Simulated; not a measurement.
# YSbNi, HSE06 with spin-orbit coupling: a self-consistent calculation at fixed positions

Program: an electronic-structure code (development build), plane waves with its own PAW datasets. The cell is strained, with displaced atoms. It was generated, and needn't be a real material.

## Input

Lengths are in Å, energies in eV and positions fractional. Keys for the starting density, mixing and convergence are left out.

```yaml
crystal:
  lattice:
    - [-0.00484, 3.091162, 3.084047]
    - [3.078237, -0.000839, 3.080046]
    - [3.068743, 3.077668, 0.008654]
  atoms:
    - { symbol: "Y", position: [0.480821, 0.507329, 0.500005] }
    - { symbol: Sb, position: [0.976206, 0.012271, 0.997795] }
    - { symbol: Ni, position: [0.241905, 0.233533, 0.266233], spin: 2, spin_axis: [0.70608, 0.70813, 0.00199] }
kpoints:
  mp_grid: { grid: [3, 3, 3], shift: [0, 0, 0] }
magnetization:
  noncollinear: true
  spin_orbit: true
scf:
  occupations: { method: fermi_dirac }
hamiltonian:
  pseudopotentials: { kind: paw_fr }
  xc: hse06
basis:
  ecutwfc: 420
```

## Result

The hybrid ran on the mesh above. Its free energy and density were then corrected to a 5×5×5 mesh, by adding the change that a PBE run showed between the two meshes.

- Free energy: -16177.3984 eV per cell, -5392.4661 eV per atom (its zero depends on the PAW datasets)
- Valence electrons: 44
- k-points at the start of the run: 27
- Spin: spinor wavefunctions, with every site's spin moment under 0.01 μB

Electrons near each atom are the smooth valence density's integral over a sphere (radii in Å: Y 1.40, Sb 1.40, Ni 1.38). The spheres may overlap, only waves up to 11 Å⁻¹ are summed, and the values aren't ionic charges.

| Atom | Electrons |
|---|---|
| Y 1 | 9.06 |
| Sb 2 | 13.38 |
| Ni 3 | 18.07 |

Long-wave Fourier components of the smooth valence density, as the integral over the cell of the density times exp(-iG·r), in electrons:

| h k l | d, Å | Re | Im |
|---|---|---|---|
| 1 0 0 | 3.564 | 4.54 | -14.0 |
| 0 1 0 | 3.558 | 5.38 | -15.2 |
| 1 1 1 | 3.557 | 3.07 | 15.2 |
| 0 0 1 | 3.544 | 2.34 | -14.6 |
| 1 0 1 | 3.085 | 0.49 | 2.85 |
| 1 1 0 | 3.078 | 0.74 | -1.08 |
| 0 1 1 | 3.076 | 0.58 | -0.85 |
| 2 1 1 | 2.183 | 20.8 | 3.31 |
| 1 -1 0 | 2.183 | 20.8 | 1.40 |
| 1 2 1 | 2.177 | 20.8 | 1.90 |
| 0 1 -1 | 2.174 | 20.7 | 1.57 |
| 1 0 -1 | 2.174 | 20.8 | 2.98 |
| 1 1 2 | 2.173 | 20.9 | 0.32 |
| 2 0 1 | 1.863 | 2.74 | 10.9 |

This state isn't known to be the ground state.
